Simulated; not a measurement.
# LaZn, a composed functional: a self-consistent calculation at fixed positions

Program: an electronic-structure code (development build), plane waves with its own PAW datasets. The cell is a known structure type with other elements put in, at an estimated volume. It was generated, and needn't be a real material.

## Input

Lengths are in Å, energies in eV and positions fractional. Keys for the starting density, mixing and convergence are left out.

```yaml
crystal:
  lattice:
    - [3.678396, 0.0, 0.0]
    - [0.0, 3.678396, 0.0]
    - [0.0, 0.0, 3.678396]
  atoms:
    - { symbol: La, position: [0.0, 0.0, 0.0] }
    - { symbol: Zn, position: [0.5, 0.5, 0.5] }
kpoints:
  mp_grid: { grid: [5, 5, 5], shift: [0.5, 0.5, 0.5] }
magnetization:
  spin_polarized: false
scf:
  occupations: { method: fermi_dirac }
  lower_state_search: "off"
hamiltonian:
  pseudopotentials: { kind: paw }
  xc: { exchange: { rpbe: 0.19, rpw86: 0.81 }, correlation: pbesol }
basis:
  ecutwfc: 420
```

## Result

- Free energy: -9658.7956 eV per cell, -4829.3978 eV per atom (its zero depends on the PAW datasets)
- Energy extrapolated to zero smearing: -9658.7518 eV per cell
- Valence electrons: 23
- k-points at the start of the run: 10
- Spin: not polarised

Electrons near each atom are the smooth valence density's integral over a sphere (radii in Å: La 1.40, Zn 1.40). The spheres may overlap, only waves up to 11 Å⁻¹ are summed, and the values aren't ionic charges.

| Atom | Electrons |
|---|---|
| La 1 | 8.27 |
| Zn 2 | 11.30 |

Long-wave Fourier components of the smooth valence density, as its integral over the cell times exp(-iG·r), in electrons:

| h k l | d, Å | Re | Im |
|---|---|---|---|
| 0 0 1 | 3.678 | -3.99 | 0.00 |
| 0 1 0 | 3.678 | -3.99 | 0.00 |
| 1 0 0 | 3.678 | -3.99 | 0.00 |
| 0 1 1 | 2.601 | 10.7 | 0.00 |
| 0 1 -1 | 2.601 | 10.7 | 0.00 |
| 1 0 1 | 2.601 | 10.7 | 0.00 |
| 1 0 -1 | 2.601 | 10.7 | 0.00 |
| 1 1 0 | 2.601 | 10.7 | 0.00 |
| 1 -1 0 | 2.601 | 10.7 | 0.00 |
| 1 1 1 | 2.124 | -4.83 | 0.00 |
| 1 1 -1 | 2.124 | -4.83 | 0.00 |
| 1 -1 1 | 2.124 | -4.83 | 0.00 |
| 1 -1 -1 | 2.124 | -4.83 | 0.00 |
| 0 0 2 | 1.839 | 6.90 | 0.00 |

This state isn't known to be the ground state.
